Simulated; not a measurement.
# Se2Lu2, PBE: a self-consistent calculation at fixed positions

Program: an electronic-structure code (development build), plane waves with its own PAW datasets. The cell is strained, with displaced atoms. It was generated, and needn't be a real material.

## Input

Lengths are in Å, energies in eV and positions fractional. Keys for the starting density, mixing and convergence are left out.

```yaml
crystal:
  lattice:
    - [-2.769275, 5.814974, 2.888376]
    - [2.838024, 0.033454, 2.890217]
    - [2.808256, 2.895367, 0.063221]
  atoms:
    - { symbol: Se, position: [0.309085, 0.841516, 0.497792] }
    - { symbol: Se, position: [0.750485, 0.212036, 0.440423] }
    - { symbol: Lu, position: [0.978934, 0.905741, 0.92403] }
    - { symbol: Lu, position: [0.449966, 0.57653, 0.018851] }
kpoints:
  mp_grid: { grid: [3, 5, 6], shift: [0.5, 0.5, 0.0] }
magnetization:
  spin_polarized: false
scf:
  occupations: { method: fermi_dirac }
  lower_state_search: "off"
hamiltonian:
  pseudopotentials: { kind: paw }
  xc: pbe
basis:
  ecutwfc: 420
```

## Result

- Free energy: -40406.7328 eV per cell, -10101.6832 eV per atom (its zero depends on the PAW datasets)
- Energy extrapolated to zero smearing: -40406.6904 eV per cell
- Valence electrons: 82
- k-points at the start of the run: 46
- Spin: not polarised

Electrons near each atom are the smooth valence density's integral over a sphere (radii in Å: Se 1.40, Lu 1.40). The spheres may overlap, only waves up to 11 Å⁻¹ are summed, and the values aren't ionic charges.

| Atom | Electrons |
|---|---|
| Se 1 | 15.56 |
| Se 2 | 15.21 |
| Lu 3 | 23.00 |
| Lu 4 | 23.23 |

Long-wave Fourier components of the smooth valence density, as its integral over the cell times exp(-iG·r), in electrons:

| h k l | d, Å | Re | Im |
|---|---|---|---|
| 1 0 0 | 6.578 | -4.35 | -3.06 |
| 1 0 1 | 3.448 | 5.40 | 7.04 |
| 0 1 0 | 3.445 | 8.13 | 17.4 |
| 0 1 1 | 3.427 | -19.6 | 26.4 |
| 1 1 1 | 3.343 | 7.58 | 14.7 |
| 1 -1 0 | 3.292 | 6.19 | 5.39 |
| 2 0 0 | 3.289 | 12.0 | 23.3 |
| 0 0 1 | 3.246 | 11.5 | 1.74 |
| 2 0 1 | 2.893 | 44.9 | 16.4 |
| 1 1 0 | 2.857 | 45.3 | 2.21 |
| 1 -1 -1 | 2.805 | 38.6 | -4.23 |
| 2 1 1 | 2.672 | 3.29 | 9.53 |
| 2 -1 0 | 2.613 | 7.13 | -19.0 |
| 1 0 -1 | 2.565 | 0.55 | -11.7 |

This state isn't known to be the ground state.
